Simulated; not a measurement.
# Hg2CuHf, PBE: a self-consistent calculation at fixed positions

Program: an electronic-structure code (development build), plane waves with its own PAW datasets. The cell is strained, with displaced atoms. It was generated, and needn't be a real material.

## Input

Lengths are in Å, energies in eV and positions fractional. Keys for the starting density, mixing and convergence are left out.

```yaml
crystal:
  lattice:
    - [0.020994, 3.32777, 3.44319]
    - [3.468011, 0.023689, 3.440496]
    - [3.441348, 3.298412, 0.050352]
  atoms:
    - { symbol: Hg, position: [0.974031, 0.013341, 0.020688] }
    - { symbol: Hg, position: [0.713366, 0.792291, 0.738161] }
    - { symbol: Cu, position: [0.514989, 0.488412, 0.547703] }
    - { symbol: Hf, position: [0.210948, 0.232844, 0.320421] }
kpoints:
  mp_grid: { grid: [5, 5, 5], shift: [0.5, 0.0, 0.5] }
magnetization:
  spin_polarized: false
scf:
  occupations: { method: fermi_dirac }
  lower_state_search: "off"
hamiltonian:
  pseudopotentials: { kind: paw }
  xc: pbe
basis:
  ecutwfc: 420
```

## Result

- Free energy: -49972.6800 eV per cell, -12493.1700 eV per atom (its zero depends on the PAW datasets)
- Energy extrapolated to zero smearing: -49972.6521 eV per cell
- Valence electrons: 85
- k-points at the start of the run: 63
- Spin: not polarised

Electrons near each atom are the smooth valence density's integral over a sphere (radii in Å: Hg 1.40, Cu 1.40, Hf 1.40). The spheres may overlap, only waves up to 11 Å⁻¹ are summed, and the values aren't ionic charges.

| Atom | Electrons |
|---|---|
| Hg 1 | 18.79 |
| Hg 2 | 18.67 |
| Cu 3 | 18.47 |
| Hf 4 | 23.84 |

Long-wave Fourier components of the smooth valence density, as its integral over the cell times exp(-iG·r), in electrons:

| h k l | d, Å | Re | Im |
|---|---|---|---|
| 1 1 1 | 3.946 | 2.05 | 9.35 |
| 1 0 0 | 3.915 | 0.19 | -0.91 |
| 0 1 0 | 3.908 | 4.93 | -7.89 |
| 0 0 1 | 3.869 | -10.3 | -0.34 |
| 0 1 1 | 3.444 | -2.78 | 2.42 |
| 1 1 0 | 3.416 | -2.20 | -5.28 |
| 1 0 1 | 3.301 | -3.33 | -5.80 |
| 1 2 1 | 2.442 | 47.4 | -6.59 |
| 1 0 -1 | 2.409 | 43.4 | 16.3 |
| 2 1 1 | 2.393 | 45.5 | 0.80 |
| 1 -1 0 | 2.385 | 45.3 | 6.95 |
| 1 1 2 | 2.381 | 42.4 | -15.5 |
| 0 1 -1 | 2.355 | 42.9 | 9.32 |
| 1 2 2 | 2.077 | -6.09 | 0.48 |

This state isn't known to be the ground state.
